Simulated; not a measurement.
# AlC, r2SCAN: a self-consistent calculation at fixed positions

Program: an electronic-structure code (development build), plane waves with its own PAW datasets. The cell is a known structure type with other elements put in, at an estimated volume. It was generated, and needn't be a real material.

## Input

Lengths are in Å, energies in eV and positions fractional. Keys for the starting density, mixing and convergence are left out.

```yaml
crystal:
  lattice:
    - [0.0, 2.364727, 2.364727]
    - [2.364727, 0.0, 2.364727]
    - [2.364727, 2.364727, 0.0]
  atoms:
    - { symbol: Al, position: [0.0, 0.0, 0.0] }
    - { symbol: C, position: [0.25, 0.25, 0.25] }
kpoints:
  mp_grid: { grid: [7, 7, 7], shift: [0.0, 0.0, 0.0] }
magnetization:
  spin_polarized: false
scf:
  occupations: { method: gaussian, width: 0.0308 }
  lower_state_search: "off"
hamiltonian:
  pseudopotentials: { kind: paw }
  xc: r2scan
basis:
  ecutwfc: 500
```

## Result

- Free energy: -790.8812 eV per cell, -395.4406 eV per atom (its zero depends on the PAW datasets)
- Energy extrapolated to zero smearing: -790.8811 eV per cell
- Valence electrons: 7
- k-points at the start of the run: 20
- Spin: not polarised

Electrons near each atom are the smooth valence density's integral over a sphere (radii in Å: Al 1.40, C 1.06). The spheres may overlap, only waves up to 11 Å⁻¹ are summed, and the values aren't ionic charges.

| Atom | Electrons |
|---|---|
| Al 1 | 2.61 |
| C 2 | 3.76 |

Long-wave Fourier components of the smooth valence density, as its integral over the cell times exp(-iG·r), in electrons:

| h k l | d, Å | Re | Im |
|---|---|---|---|
| 0 0 1 | 2.731 | 0.27 | -2.20 |
| 0 1 0 | 2.731 | 0.27 | -2.20 |
| 1 0 0 | 2.731 | 0.27 | -2.20 |
| 1 1 1 | 2.731 | 0.27 | 2.20 |
| 0 1 1 | 2.365 | -1.61 | 0.00 |
| 1 0 1 | 2.365 | -1.61 | 0.00 |
| 1 1 0 | 2.365 | -1.61 | 0.00 |
| 0 1 -1 | 1.672 | 0.51 | 0.00 |
| 1 0 -1 | 1.672 | 0.51 | 0.00 |
| 1 1 2 | 1.672 | 0.51 | 0.00 |
| 1 -1 0 | 1.672 | 0.51 | 0.00 |
| 1 2 1 | 1.672 | 0.51 | 0.00 |
| 2 1 1 | 1.672 | 0.51 | 0.00 |
| 0 1 2 | 1.426 | -0.12 | 0.28 |

This state isn't known to be the ground state.
